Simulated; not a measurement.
# Cu2Ni4S8, a composed functional: a self-consistent calculation at fixed positions

Program: an electronic-structure code (development build), plane waves with its own PAW datasets. The cell is a known structure type with other elements put in, at an estimated volume. It was generated, and needn't be a real material.

## Input

Lengths are in Å, energies in eV and positions fractional. Keys for the starting density, mixing and convergence are left out.

```yaml
crystal:
  lattice:
    - [0.0, 4.80101, 4.80101]
    - [4.80101, 0.0, 4.80101]
    - [4.80101, 4.80101, 0.0]
  atoms:
    - { symbol: Cu, position: [0.125, 0.125, 0.125] }
    - { symbol: Cu, position: [0.875, 0.875, 0.875] }
    - { symbol: Ni, position: [0.5, 0.5, 0.5] }
    - { symbol: Ni, position: [0.0, 0.5, 0.5] }
    - { symbol: Ni, position: [0.5, 0.5, 0.0] }
    - { symbol: Ni, position: [0.5, 0.0, 0.5] }
    - { symbol: S, position: [0.258, 0.258, 0.258] }
    - { symbol: S, position: [0.274, 0.742, 0.742] }
    - { symbol: S, position: [0.258, 0.258, 0.726] }
    - { symbol: S, position: [0.742, 0.274, 0.742] }
    - { symbol: S, position: [0.726, 0.258, 0.258] }
    - { symbol: S, position: [0.742, 0.742, 0.742] }
    - { symbol: S, position: [0.258, 0.726, 0.258] }
    - { symbol: S, position: [0.742, 0.742, 0.274] }
kpoints:
  mp_grid: { grid: [3, 3, 3], shift: [0.0, 0.0, 0.0] }
magnetization:
  spin_polarized: false
scf:
  occupations: { method: fermi_dirac, width: 0.018 }
  lower_state_search: "off"
hamiltonian:
  pseudopotentials: { kind: paw }
  xc:
    exchange: { pbe: { weight: 1.0, kappa: 1.074, mu: 0.2508 } }
    correlation: pbe
basis:
  ecutwfc: 420
```

## Result

- Free energy: -43988.4503 eV per cell, -3142.0322 eV per atom (its zero depends on the PAW datasets)
- Energy extrapolated to zero smearing: -43988.4448 eV per cell
- Valence electrons: 158
- k-points at the start of the run: 4
- Spin: not polarised

Electrons near each atom are the smooth valence density's integral over a sphere (radii in Å: Cu 1.40, Ni 1.38, S 1.32). The spheres may overlap, only waves up to 11 Å⁻¹ are summed, and the values aren't ionic charges.

| Atom | Electrons |
|---|---|
| Cu 1 | 18.92 |
| Cu 2 | 18.92 |
| Ni 3 | 17.85 |
| Ni 4 | 17.85 |
| Ni 5 | 17.85 |
| Ni 6 | 17.85 |
| S 7 | 5.41 |
| S 8 | 5.41 |
| S 9 | 5.41 |
| S 10 | 5.41 |
| S 11 | 5.41 |
| S 12 | 5.41 |
| S 13 | 5.41 |
| S 14 | 5.41 |

Long-wave Fourier components of the smooth valence density, as its integral over the cell times exp(-iG·r), in electrons:

| h k l | d, Å | Re | Im |
|---|---|---|---|
| 0 0 1 | 5.544 | -11.0 | 0.00 |
| 0 1 0 | 5.544 | -11.0 | 0.00 |
| 1 0 0 | 5.544 | -11.0 | 0.00 |
| 1 1 1 | 5.544 | 11.0 | 0.00 |
| 0 1 -1 | 3.395 | 30.7 | 0.00 |
| 1 0 -1 | 3.395 | 30.7 | 0.00 |
| 1 1 2 | 3.395 | -30.7 | 0.00 |
| 1 2 1 | 3.395 | -30.7 | 0.00 |
| 1 -1 0 | 3.395 | 30.7 | 0.00 |
| 2 1 1 | 3.395 | -30.7 | 0.00 |
| 0 1 2 | 2.895 | -46.3 | 0.00 |
| 0 2 1 | 2.895 | -46.3 | 0.00 |
| 1 0 2 | 2.895 | -46.3 | 0.00 |
| 1 1 -1 | 2.895 | 46.3 | 0.00 |

This state isn't known to be the ground state.
